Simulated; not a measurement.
# Fe5O6Sb, a composed functional: a self-consistent calculation at fixed positions

Program: an electronic-structure code (development build), plane waves with its own PAW datasets. The cell is a known structure type with other elements put in, at an estimated volume. It was generated, and needn't be a real material.

## Input

Lengths are in Å, energies in eV and positions fractional. Keys for the starting density, mixing and convergence are left out.

```yaml
crystal:
  lattice:
    - [2.61213817, 4.50046113, 0.0]
    - [2.61213817, -4.50046113, 0.0]
    - [1.79358742, 0.0, -4.86435382]
  atoms:
    - { symbol: Fe, position: [0.6686, 0.3314, 0.0] }
    - { symbol: Fe, position: [0.3314, 0.6686, 0.0] }
    - { symbol: Fe, position: [0.8238, 0.1762, 0.5] }
    - { symbol: Fe, position: [0.1762, 0.8238, 0.5] }
    - { symbol: O, position: [0.6184, 0.9228, 0.2361] }
    - { symbol: O, position: [0.0772, 0.3816, 0.7639] }
    - { symbol: O, position: [0.3816, 0.0772, 0.7639] }
    - { symbol: O, position: [0.9228, 0.6184, 0.2361] }
    - { symbol: O, position: [0.7756, 0.7756, 0.7723] }
    - { symbol: O, position: [0.2244, 0.2244, 0.2277] }
    - { symbol: Fe, position: [0.5, 0.5, 0.5] }
    - { symbol: Sb, position: [0.0, 0.0, 0.0] }
kpoints:
  mp_grid: { grid: [4, 4, 4], shift: [0.0, 0.0, 0.5] }
magnetization:
  spin_polarized: false
scf:
  occupations: { method: fermi_dirac }
  lower_state_search: "off"
hamiltonian:
  pseudopotentials: { kind: paw }
  xc: { exchange: { slater: 0.24, rpw86: 0.76 }, correlation: pbe }
basis:
  ecutwfc: 420
```

## Result

- Free energy: -32252.0925 eV per cell, -2687.6744 eV per atom (its zero depends on the PAW datasets)
- Energy extrapolated to zero smearing: -32251.6158 eV per cell
- Valence electrons: 131
- k-points at the start of the run: 20
- Spin: not polarised

Electrons near each atom are the smooth valence density's integral over a sphere (radii in Å: Fe 1.40, O 0.95, Sb 1.40). The spheres may overlap, only waves up to 11 Å⁻¹ are summed, and the values aren't ionic charges.

| Atom | Electrons |
|---|---|
| Fe 1 | 15.80 |
| Fe 2 | 15.80 |
| Fe 3 | 15.68 |
| Fe 4 | 15.68 |
| O 5 | 5.76 |
| O 6 | 5.76 |
| O 7 | 5.76 |
| O 8 | 5.76 |
| O 9 | 5.75 |
| O 10 | 5.75 |
| Fe 11 | 15.74 |
| Sb 12 | 14.49 |

Long-wave Fourier components of the smooth valence density, as its integral over the cell times exp(-iG·r), in electrons:

| h k l | d, Å | Re | Im |
|---|---|---|---|
| 0 0 1 | 4.864 | 1.19 | 0.00 |
| 1 -1 0 | 4.500 | -2.07 | 0.00 |
| 0 1 0 | 4.305 | -0.28 | 0.00 |
| 1 0 0 | 4.305 | -0.28 | 0.00 |
| 0 1 1 | 3.857 | 1.09 | 0.00 |
| 1 0 1 | 3.857 | 1.09 | 0.00 |
| 1 -1 1 | 3.304 | 0.03 | 0.00 |
| 1 -1 -1 | 3.304 | 0.03 | 0.00 |
| 0 1 -1 | 2.826 | -2.35 | 0.00 |
| 1 0 -1 | 2.826 | -2.35 | 0.00 |
| 1 1 1 | 2.576 | -3.52 | 0.00 |
| 1 -2 0 | 2.559 | -3.07 | 0.00 |
| 2 -1 0 | 2.559 | -3.07 | 0.00 |
| 0 1 2 | 2.462 | -6.41 | 0.00 |

This state isn't known to be the ground state.
